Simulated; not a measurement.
# YH2, r2SCAN: a self-consistent calculation at fixed positions

Program: an electronic-structure code (development build), plane waves with its own PAW datasets. The cell is a known structure type with other elements put in, then strained and with its atoms displaced. It was generated, and needn't be a real material.

## Input

Lengths are in Å, energies in eV and positions fractional. Keys for the starting density, mixing and convergence are left out.

```yaml
crystal:
  lattice:
    - [-0.036337, 2.517073, 2.479626]
    - [2.532435, -0.045811, 2.4891]
    - [2.558649, 2.552761, -0.072025]
  atoms:
    - { symbol: "Y", position: [0.996652, 0.975714, 0.964851] }
    - { symbol: H, position: [0.271354, 0.142185, 0.32666] }
    - { symbol: H, position: [0.822845, 0.736245, 0.708557] }
kpoints:
  mp_grid: { grid: [6, 6, 6], shift: [0.5, 0.0, 0.0] }
magnetization:
  spin_polarized: false
scf:
  occupations: { method: fermi_dirac }
  lower_state_search: "off"
hamiltonian:
  pseudopotentials: { kind: paw }
  xc: r2scan
basis:
  ecutwfc: 500
```

## Result

- Free energy: -3893.4531 eV per cell, -1297.8177 eV per atom (its zero depends on the PAW datasets)
- Energy extrapolated to zero smearing: -3893.4425 eV per cell
- Valence electrons: 13
- k-points at the start of the run: 108
- Spin: not polarised

Electrons near each atom are the smooth valence density's integral over a sphere (radii in Å: Y 1.40, H 0.66). The spheres may overlap, only waves up to 11 Å⁻¹ are summed, and the values aren't ionic charges.

| Atom | Electrons |
|---|---|
| Y 1 | 9.01 |
| H 2 | 0.74 |
| H 3 | 0.73 |

Long-wave Fourier components of the smooth valence density, as the integral over the cell of the density times exp(-iG·r), in electrons:

| h k l | d, Å | Re | Im |
|---|---|---|---|
| 0 0 1 | 2.993 | 4.51 | 1.18 |
| 0 1 0 | 2.952 | 5.49 | 0.95 |
| 1 0 0 | 2.937 | 5.33 | 0.03 |
| 1 1 1 | 2.881 | 4.46 | 1.90 |
| 0 1 1 | 2.563 | 2.73 | 1.22 |
| 1 0 1 | 2.557 | 2.99 | 1.59 |
| 1 1 0 | 2.519 | 2.97 | 0.63 |
| 0 1 -1 | 1.824 | 2.97 | 0.19 |
| 1 0 -1 | 1.819 | 3.04 | -0.59 |
| 1 -1 0 | 1.814 | 2.98 | -0.84 |
| 1 1 2 | 1.806 | 2.70 | 1.18 |
| 1 2 1 | 1.775 | 2.60 | 1.40 |
| 2 1 1 | 1.766 | 2.74 | 0.61 |
| 0 1 2 | 1.556 | 1.44 | 0.82 |

This state isn't known to be the ground state.
